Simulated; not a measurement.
# AgBr, PBE: a self-consistent calculation at fixed positions

Program: an electronic-structure code (development build), plane waves with its own PAW datasets. The cell matches entry 1509151 of the Crystallography Open Database, at 1.030 times its volume per atom.

## Input

Lengths are in Å, energies in eV and positions fractional. Keys for the starting density, mixing and convergence are left out.

```yaml
crystal:
  lattice:
    - [0.0, 2.899014, 2.899014]
    - [2.899014, 0.0, 2.899014]
    - [2.899014, 2.899014, 0.0]
  atoms:
    - { symbol: Ag, position: [0.0, 0.0, 0.0] }
    - { symbol: Br, position: [0.5, 0.5, 0.5] }
kpoints:
  mp_grid: { grid: [5, 5, 5], shift: [0.0, 0.0, 0.0] }
magnetization:
  spin_polarized: false
scf:
  occupations: { method: fermi_dirac }
  lower_state_search: "off"
hamiltonian:
  pseudopotentials: { kind: paw }
  xc: pbe
basis:
  ecutwfc: 420
```

## Result

- Free energy: -10374.3590 eV per cell, -5187.1795 eV per atom (its zero depends on the PAW datasets)
- Energy extrapolated to zero smearing: -10374.3583 eV per cell
- Valence electrons: 26
- k-points at the start of the run: 10
- Spin: not polarised

Electrons near each atom are the smooth valence density's integral over a sphere (radii in Å: Ag 1.40, Br 1.40). The spheres may overlap, only waves up to 11 Å⁻¹ are summed, and the values aren't ionic charges.

| Atom | Electrons |
|---|---|
| Ag 1 | 17.85 |
| Br 2 | 6.07 |

Long-wave Fourier components of the smooth valence density, as its integral over the cell times exp(-iG·r), in electrons:

| h k l | d, Å | Re | Im |
|---|---|---|---|
| 0 0 1 | 3.348 | 10.2 | 0.00 |
| 0 1 0 | 3.348 | 10.2 | 0.00 |
| 1 0 0 | 3.348 | 10.2 | 0.00 |
| 1 1 1 | 3.348 | 10.2 | 0.00 |
| 0 1 1 | 2.899 | 15.0 | 0.00 |
| 1 0 1 | 2.899 | 15.0 | 0.00 |
| 1 1 0 | 2.899 | 15.0 | 0.00 |
| 1 2 1 | 2.050 | 9.60 | 0.00 |
| 2 1 1 | 2.050 | 9.60 | 0.00 |
| 0 1 -1 | 2.050 | 9.60 | 0.00 |
| 1 0 -1 | 2.050 | 9.60 | 0.00 |
| 1 1 2 | 2.050 | 9.60 | 0.00 |
| 1 -1 0 | 2.050 | 9.60 | 0.00 |
| 0 1 2 | 1.748 | 6.65 | 0.00 |

This state isn't known to be the ground state.
